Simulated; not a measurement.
# Ag2I2, LDA with spin-orbit coupling: a self-consistent calculation at fixed positions

Program: an electronic-structure code (development build), plane waves with its own PAW datasets. The cell matches entry 1011050 of the Crystallography Open Database, at 1.008 times its volume per atom.

## Input

Lengths are in Å, energies in eV and positions fractional. Keys for the starting density, mixing and convergence are left out.

```yaml
crystal:
  lattice:
    - [4.59250329, 0.0, 0.0]
    - [-2.29625164, 3.97722817, 0.0]
    - [0.0, 0.0, 7.53050211]
  atoms:
    - { symbol: Ag, position: [0.3333, 0.6667, 0.0] }
    - { symbol: Ag, position: [0.6666, 0.3333, 0.5] }
    - { symbol: I, position: [0.3333, 0.6667, 0.375] }
    - { symbol: I, position: [0.6666, 0.3333, 0.875] }
kpoints:
  mp_grid: { grid: [5, 5, 3], shift: [0.0, 0.0, 0.0] }
magnetization:
  noncollinear: true
  spin_orbit: true
scf:
  occupations: { method: fermi_dirac }
hamiltonian:
  pseudopotentials: { kind: paw_fr }
  xc: lda
basis:
  ecutwfc: 420
```

## Result

- Free energy: -29638.9198 eV per cell, -7409.7300 eV per atom (its zero depends on the PAW datasets)
- Energy extrapolated to zero smearing: -29638.9195 eV per cell
- Valence electrons: 72
- k-points at the start of the run: 18
- Spin: spinor wavefunctions, with every site's spin moment under 0.01 μB

Electrons near each atom are the smooth valence density's integral over a sphere (radii in Å: Ag 1.40, I 1.40). The spheres may overlap, only waves up to 11 Å⁻¹ are summed, and the values aren't ionic charges.

| Atom | Electrons |
|---|---|
| Ag 1 | 18.01 |
| Ag 2 | 18.01 |
| I 3 | 15.12 |
| I 4 | 15.12 |

Long-wave Fourier components of the smooth valence density, as its integral over the cell times exp(-iG·r), in electrons:

| h k l | d, Å | Re | Im |
|---|---|---|---|
| 0 1 0 | 3.977 | -27.2 | 0.00 |
| 1 0 0 | 3.977 | -27.2 | -0.01 |
| 1 -1 0 | 3.977 | -27.2 | -0.01 |
| 0 0 2 | 3.765 | 28.9 | 23.9 |
| 0 1 1 | 3.517 | 14.0 | 10.2 |
| 0 1 -1 | 3.517 | -14.0 | 10.2 |
| 1 -1 1 | 3.517 | 14.0 | 10.2 |
| 1 -1 -1 | 3.517 | -14.0 | 10.2 |
| 1 0 1 | 3.517 | -14.0 | -10.2 |
| 1 0 -1 | 3.517 | 14.0 | -10.2 |
| 0 1 2 | 2.734 | -11.7 | -9.28 |
| 0 1 -2 | 2.734 | -11.7 | 9.28 |
| 1 0 2 | 2.734 | -11.8 | -9.28 |
| 1 0 -2 | 2.734 | -11.8 | 9.28 |

This state isn't known to be the ground state.
